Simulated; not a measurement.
# Tl3Pd3Gd3, PBE: a self-consistent calculation at fixed positions

Program: an electronic-structure code (development build), plane waves with its own PAW datasets. The cell is strained, with displaced atoms. It was generated, and needn't be a real material.

## Input

Lengths are in Å, energies in eV and positions fractional. Keys for the starting density, mixing and convergence are left out.

```yaml
crystal:
  lattice:
    - [3.984755, 6.859506, -0.051583]
    - [-3.897369, 6.809053, -0.050656]
    - [-0.000455, -0.028936, 3.865525]
  atoms:
    - { symbol: Tl, position: [0.237962, 0.757229, 0.989676] }
    - { symbol: Tl, position: [0.754876, 0.987638, 0.97798] }
    - { symbol: Tl, position: [0.993509, 0.256665, 0.99509] }
    - { symbol: Pd, position: [0.011712, 0.008441, 0.519052] }
    - { symbol: Pd, position: [0.357841, 0.316974, 0.969155] }
    - { symbol: Pd, position: [0.6928, 0.664788, 0.987858] }
    - { symbol: Gd, position: [0.587544, 0.430635, 0.50529] }
    - { symbol: Gd, position: [0.422721, 0.987046, 0.494798] }
    - { symbol: Gd, position: [0.021679, 0.546121, 0.495648] }
kpoints:
  mp_grid: { grid: [3, 3, 5], shift: [0.0, 0.0, 0.5] }
magnetization:
  spin_polarized: false
scf:
  occupations: { method: fermi_dirac }
  lower_state_search: "off"
hamiltonian:
  pseudopotentials: { kind: paw }
  xc: pbe
basis:
  ecutwfc: 420
```

## Result

- Free energy: -83231.9233 eV per cell, -9247.9915 eV per atom (its zero depends on the PAW datasets)
- Energy extrapolated to zero smearing: -83230.6120 eV per cell
- Valence electrons: 147
- k-points at the start of the run: 23
- Spin: not polarised

Electrons near each atom are the smooth valence density's integral over a sphere (radii in Å: Tl 1.40, Pd 1.40, Gd 1.40). The spheres may overlap, only waves up to 11 Å⁻¹ are summed, and the values aren't ionic charges.

| Atom | Electrons |
|---|---|
| Tl 1 | 11.43 |
| Tl 2 | 11.39 |
| Tl 3 | 11.49 |
| Pd 4 | 17.42 |
| Pd 5 | 17.28 |
| Pd 6 | 17.33 |
| Gd 7 | 15.83 |
| Gd 8 | 15.84 |
| Gd 9 | 15.87 |

Long-wave Fourier components of the smooth valence density, as its integral over the cell times exp(-iG·r), in electrons:

| h k l | d, Å | Re | Im |
|---|---|---|---|
| 1 0 0 | 6.866 | 1.00 | 0.59 |
| 1 1 0 | 6.833 | -2.77 | -3.71 |
| 0 1 0 | 6.790 | -1.14 | -1.74 |
| 2 1 0 | 3.966 | 18.4 | -1.94 |
| 1 -1 0 | 3.941 | 15.2 | -7.34 |
| 1 2 0 | 3.922 | 18.9 | -5.85 |
| 0 0 1 | 3.865 | 1.72 | 7.07 |
| 2 0 0 | 3.433 | 15.6 | -1.76 |
| 2 2 0 | 3.417 | 18.2 | -2.19 |
| 0 2 0 | 3.395 | 18.8 | 3.94 |
| 1 1 -1 | 3.386 | -7.90 | 4.51 |
| 1 0 -1 | 3.379 | -7.85 | 4.63 |
| 0 1 -1 | 3.370 | -7.93 | 0.72 |
| 1 0 1 | 3.357 | -7.60 | 3.89 |

This state isn't known to be the ground state.
